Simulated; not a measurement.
# S8Na4As4, RPBE: a self-consistent calculation at fixed positions

Program: an electronic-structure code (development build), plane waves with its own PAW datasets. The cell is strained, with displaced atoms. It was generated, and needn't be a real material.

## Input

Lengths are in Å, energies in eV and positions fractional. Keys for the starting density, mixing and convergence are left out.

```yaml
crystal:
  lattice:
    - [4.363632, -0.169278, 4.348253]
    - [-0.029024, 11.226839, -0.432676]
    - [-3.714777, -0.14904, 4.142647]
  atoms:
    - { symbol: S, position: [0.591153, 0.131692, 0.240833] }
    - { symbol: S, position: [0.404491, 0.621016, 0.269014] }
    - { symbol: S, position: [0.408955, 0.876018, 0.772364] }
    - { symbol: S, position: [0.601456, 0.382762, 0.728611] }
    - { symbol: Na, position: [0.514061, 0.120917, 0.732121] }
    - { symbol: Na, position: [0.493086, 0.622509, 0.776545] }
    - { symbol: Na, position: [0.48841, 0.870857, 0.277678] }
    - { symbol: Na, position: [0.504756, 0.37781, 0.225651] }
    - { symbol: S, position: [0.027475, 0.157394, 0.618383] }
    - { symbol: S, position: [0.985862, 0.662104, 0.867537] }
    - { symbol: S, position: [0.976078, 0.84089, 0.349483] }
    - { symbol: S, position: [0.019064, 0.340814, 0.14082] }
    - { symbol: As, position: [0.960114, 0.144991, 0.219946] }
    - { symbol: As, position: [0.046432, 0.637655, 0.281867] }
    - { symbol: As, position: [0.03943, 0.859106, 0.784427] }
    - { symbol: As, position: [0.972071, 0.362797, 0.727235] }
kpoints:
  mp_grid: { grid: [3, 2, 3], shift: [0.5, 0.0, 0.0] }
magnetization:
  spin_polarized: false
scf:
  occupations: { method: fermi_dirac, width: 0.1051 }
  lower_state_search: "off"
hamiltonian:
  pseudopotentials: { kind: paw }
  xc: rpbe
basis:
  ecutwfc: 420
```

## Result

- Free energy: -32658.0015 eV per cell, -2041.1251 eV per atom (its zero depends on the PAW datasets)
- Energy extrapolated to zero smearing: -32658.0006 eV per cell
- Valence electrons: 144
- k-points at the start of the run: 10
- Spin: not polarised

Electrons near each atom are the smooth valence density's integral over a sphere (radii in Å: S 1.32, Na 1.40, As 1.40). The spheres may overlap, only waves up to 11 Å⁻¹ are summed, and the values aren't ionic charges.

| Atom | Electrons |
|---|---|
| S 1 | 5.35 |
| S 2 | 5.38 |
| S 3 | 5.35 |
| S 4 | 5.32 |
| Na 5 | 8.25 |
| Na 6 | 8.25 |
| Na 7 | 8.25 |
| Na 8 | 8.25 |
| S 9 | 5.34 |
| S 10 | 5.35 |
| S 11 | 5.28 |
| S 12 | 5.37 |
| As 13 | 14.12 |
| As 14 | 14.00 |
| As 15 | 13.96 |
| As 16 | 13.91 |

Long-wave Fourier components of the smooth valence density, as the integral over the cell of the density times exp(-iG·r), in electrons:

| h k l | d, Å | Re | Im |
|---|---|---|---|
| 0 1 0 | 11.203 | -1.25 | 0.12 |
| 1 0 0 | 6.145 | 21.9 | -1.53 |
| 0 2 0 | 5.601 | -16.9 | 0.18 |
| 0 0 1 | 5.551 | 0.73 | -0.76 |
| 1 -1 0 | 5.514 | -16.6 | 1.45 |
| 1 1 0 | 5.270 | 15.8 | 0.24 |
| 0 1 -1 | 5.078 | -1.44 | 0.07 |
| 0 1 1 | 4.876 | -2.92 | 0.72 |
| 1 -2 0 | 4.255 | -16.2 | -0.45 |
| 1 0 1 | 4.227 | 0.32 | -0.06 |
| 1 -1 1 | 4.057 | 15.0 | -0.52 |
| 0 2 -1 | 4.047 | 20.2 | -1.03 |
| 1 2 0 | 4.033 | -15.2 | 0.63 |
| 1 0 -1 | 4.020 | 0.88 | 0.36 |

This state isn't known to be the ground state.
